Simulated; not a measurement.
# CdRb2Se2O6, a composed functional: a self-consistent calculation at fixed positions

Program: an electronic-structure code (development build), plane waves with its own PAW datasets. The cell matches entry 1560328 of the Crystallography Open Database, at 0.992 times its volume per atom.

## Input

Lengths are in Å, energies in eV and positions fractional. Keys for the starting density, mixing and convergence are left out.

```yaml
crystal:
  lattice:
    - [5.733981, 0.0, 0.0]
    - [-2.86699, 4.965777, 0.0]
    - [-2.86699, 1.655259, 6.537564]
  atoms:
    - { symbol: Cd, position: [0.0, 0.0, 0.0] }
    - { symbol: Rb, position: [0.8038, 0.1962, 0.4113] }
    - { symbol: Rb, position: [0.1962, 0.8038, 0.5887] }
    - { symbol: Se, position: [0.62695, 0.37305, 0.88075] }
    - { symbol: Se, position: [0.37305, 0.62695, 0.11925] }
    - { symbol: O, position: [0.74441, 0.25559, 0.77203] }
    - { symbol: O, position: [0.74441, 0.71679, 0.77203] }
    - { symbol: O, position: [0.28321, 0.25559, 0.77203] }
    - { symbol: O, position: [0.25559, 0.74441, 0.22797] }
    - { symbol: O, position: [0.71679, 0.74441, 0.22797] }
    - { symbol: O, position: [0.25559, 0.28321, 0.22797] }
kpoints:
  mp_grid: { grid: [4, 4, 3], shift: [0.5, 0.5, 0.5] }
magnetization:
  spin_polarized: false
scf:
  occupations: { method: fermi_dirac, width: 0.0942 }
  lower_state_search: "off"
hamiltonian:
  pseudopotentials: { kind: paw }
  xc: { exchange: r2scan, correlation: pbe }
basis:
  ecutwfc: 500
```

## Result

- Free energy: -29190.0769 eV per cell, -2653.6434 eV per atom (its zero depends on the PAW datasets)
- Energy extrapolated to zero smearing: -29190.0769 eV per cell
- Valence electrons: 106
- k-points at the start of the run: 16
- Spin: not polarised

Electrons near each atom are the smooth valence density's integral over a sphere (radii in Å: Cd 1.40, Rb 1.40, Se 1.40, O 0.95). The spheres may overlap, only waves up to 11 Å⁻¹ are summed, and the values aren't ionic charges.

| Atom | Electrons |
|---|---|
| Cd 1 | 18.60 |
| Rb 2 | 7.48 |
| Rb 3 | 7.48 |
| Se 4 | 17.04 |
| Se 5 | 17.04 |
| O 6 | 5.81 |
| O 7 | 5.81 |
| O 8 | 5.81 |
| O 9 | 5.81 |
| O 10 | 5.81 |
| O 11 | 5.81 |

Long-wave Fourier components of the smooth valence density, as its integral over the cell times exp(-iG·r), in electrons:

| h k l | d, Å | Re | Im |
|---|---|---|---|
| 0 0 1 | 6.538 | 31.2 | 0.00 |
| 0 1 0 | 4.814 | -0.52 | 0.00 |
| 1 0 0 | 4.814 | -0.52 | 0.00 |
| 1 -1 -1 | 4.814 | -0.53 | 0.00 |
| 0 1 1 | 4.430 | 16.6 | 0.00 |
| 1 0 -1 | 4.430 | 16.6 | 0.00 |
| 1 -1 0 | 4.430 | 16.5 | 0.00 |
| 0 1 -1 | 3.489 | -16.4 | 0.00 |
| 1 0 1 | 3.489 | -16.4 | 0.00 |
| 1 -1 -2 | 3.489 | -16.4 | 0.00 |
| 0 0 2 | 3.269 | -7.33 | 0.00 |
| 0 1 2 | 3.078 | 41.2 | 0.00 |
| 1 0 -2 | 3.078 | 41.2 | 0.00 |
| 1 -1 1 | 3.078 | 41.2 | 0.00 |

This state isn't known to be the ground state.
